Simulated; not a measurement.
# Sr2Cu6P5, a composed functional: a self-consistent calculation at fixed positions

Program: an electronic-structure code (development build), plane waves with its own PAW datasets. The cell is a slab in vacuum. It was generated, and needn't be a real material.

## Input

Lengths are in Å, energies in eV and positions fractional. Keys for the starting density, mixing and convergence are left out.

```yaml
crystal:
  lattice:
    - [4.150932, 0.0, 0.0]
    - [0.007917, 4.149249, 0.0]
    - [0.0, 0.0, 22.523163]
  atoms:
    - { symbol: Sr, position: [0.81998, 0.801139, 0.526011] }
    - { symbol: Sr, position: [0.75533, 0.844241, 0.213521] }
    - { symbol: Cu, position: [0.34315, 0.763116, 0.30933] }
    - { symbol: Cu, position: [0.72882, 0.324022, 0.31022] }
    - { symbol: Cu, position: [0.328328, 0.863895, 0.436421] }
    - { symbol: Cu, position: [0.824335, 0.42217, 0.409715] }
    - { symbol: Cu, position: [0.83286, 0.361931, 0.0782] }
    - { symbol: Cu, position: [0.286383, 0.786414, 0.085074] }
    - { symbol: P, position: [0.912262, 0.892479, 0.363011] }
    - { symbol: P, position: [0.262186, 0.423056, 0.25529] }
    - { symbol: P, position: [0.309248, 0.375675, 0.481322] }
    - { symbol: P, position: [0.329216, 0.388588, 0.141511] }
    - { symbol: P, position: [0.814108, 0.891159, 0.029527] }
kpoints:
  mp_grid: { grid: [4, 4, 1], shift: [0.5, 0.5, 0.0] }
magnetization:
  spin_polarized: false
scf:
  occupations: { method: fermi_dirac }
  lower_state_search: "off"
hamiltonian:
  pseudopotentials: { kind: paw }
  xc:
    exchange: { pbe: { weight: 1.0, kappa: 0.97, mu: 0.1238 } }
    correlation: pbesol
basis:
  ecutwfc: 420
```

## Result

- Free energy: -50227.3409 eV per cell, -3863.6416 eV per atom (its zero depends on the PAW datasets)
- Energy extrapolated to zero smearing: -50227.2617 eV per cell
- Valence electrons: 159
- k-points at the start of the run: 8
- Spin: not polarised

Electrons near each atom are the smooth valence density's integral over a sphere (radii in Å: Sr 1.40, Cu 1.40, P 1.39). The spheres may overlap, only waves up to 11 Å⁻¹ are summed, and the values aren't ionic charges.

| Atom | Electrons |
|---|---|
| Sr 1 | 8.11 |
| Sr 2 | 8.18 |
| Cu 3 | 19.22 |
| Cu 4 | 18.88 |
| Cu 5 | 18.76 |
| Cu 6 | 18.70 |
| Cu 7 | 18.62 |
| Cu 8 | 18.74 |
| P 9 | 4.79 |
| P 10 | 5.21 |
| P 11 | 4.61 |
| P 12 | 4.61 |
| P 13 | 4.36 |

Long-wave Fourier components of the smooth valence density, as its integral over the cell times exp(-iG·r), in electrons:

| h k l | d, Å | Re | Im |
|---|---|---|---|
| 0 0 1 | 22.523 | -22.0 | -93.2 |
| 0 0 2 | 11.262 | 16.0 | 16.6 |
| 0 0 3 | 7.508 | 16.4 | -48.4 |
| 0 0 4 | 5.631 | -11.5 | -34.2 |
| 0 0 5 | 4.505 | -36.4 | -27.5 |
| 1 0 0 | 4.151 | -3.37 | 8.87 |
| 0 1 0 | 4.149 | -13.6 | 19.3 |
| 1 0 1 | 4.082 | 11.0 | 4.57 |
| 1 0 -1 | 4.082 | 1.21 | -9.48 |
| 0 1 1 | 4.081 | 6.15 | 5.73 |
| 0 1 -1 | 4.081 | -8.53 | -17.2 |
| 1 0 2 | 3.895 | 6.26 | -10.6 |
| 1 0 -2 | 3.895 | 15.4 | 4.88 |
| 0 1 2 | 3.893 | 5.26 | 3.34 |

This state isn't known to be the ground state.
